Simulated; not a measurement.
# Y2O2Cl2, r2SCAN: a self-consistent calculation at fixed positions

Program: an electronic-structure code (development build), plane waves with its own PAW datasets. The cell is strained, with displaced atoms. It was generated, and needn't be a real material.

## Input

Lengths are in Å, energies in eV and positions fractional. Keys for the starting density, mixing and convergence are left out.

```yaml
crystal:
  lattice:
    - [3.97295, -0.061258, 0.044829]
    - [-0.061258, 3.902305, -0.043911]
    - [0.075772, -0.074221, 6.333535]
  atoms:
    - { symbol: "Y", position: [0.074781, 0.427951, 0.195837] }
    - { symbol: "Y", position: [0.526691, 0.006776, 0.8327] }
    - { symbol: O, position: [0.022334, 0.956902, 0.993498] }
    - { symbol: O, position: [0.464875, 0.512815, 0.975455] }
    - { symbol: Cl, position: [0.962505, 0.451846, 0.654449] }
    - { symbol: Cl, position: [0.530892, 0.972912, 0.348393] }
kpoints:
  mp_grid: { grid: [5, 5, 3], shift: [0.5, 0.0, 0.0] }
magnetization:
  spin_polarized: false
scf:
  occupations: { method: gaussian, width: 0.1676 }
  lower_state_search: "off"
hamiltonian:
  pseudopotentials: { kind: paw }
  xc: r2scan
basis:
  ecutwfc: 500
```

## Result

- Free energy: -11037.4944 eV per cell, -1839.5824 eV per atom (its zero depends on the PAW datasets)
- Energy extrapolated to zero smearing: -11037.4944 eV per cell
- Valence electrons: 48
- k-points at the start of the run: 38
- Spin: not polarised

Electrons near each atom are the smooth valence density's integral over a sphere (radii in Å: Y 1.40, O 0.95, Cl 1.28). The spheres may overlap, only waves up to 11 Å⁻¹ are summed, and the values aren't ionic charges.

| Atom | Electrons |
|---|---|
| Y 1 | 8.95 |
| Y 2 | 9.07 |
| O 3 | 5.78 |
| O 4 | 5.83 |
| Cl 5 | 6.34 |
| Cl 6 | 6.33 |

Long-wave Fourier components of the smooth valence density, as the integral over the cell of the density times exp(-iG·r), in electrons:

| h k l | d, Å | Re | Im |
|---|---|---|---|
| 0 0 1 | 6.331 | 12.0 | 0.59 |
| 1 0 0 | 3.971 | -0.58 | -1.79 |
| 0 1 0 | 3.900 | 0.64 | -2.06 |
| 1 0 1 | 3.399 | -4.38 | -7.23 |
| 0 1 -1 | 3.354 | 1.69 | -1.99 |
| 1 0 -1 | 3.330 | 2.37 | 0.79 |
| 0 1 1 | 3.288 | 0.22 | 3.99 |
| 0 0 2 | 3.166 | -0.36 | 3.16 |
| 1 -1 0 | 2.826 | -5.80 | 5.45 |
| 1 1 0 | 2.741 | -6.47 | 0.72 |
| 1 -1 1 | 2.612 | 11.3 | -0.35 |
| 1 -1 -1 | 2.550 | 4.37 | 1.01 |
| 1 1 -1 | 2.515 | 6.96 | 0.84 |
| 1 1 1 | 2.515 | 7.62 | 3.74 |

This state isn't known to be the ground state.
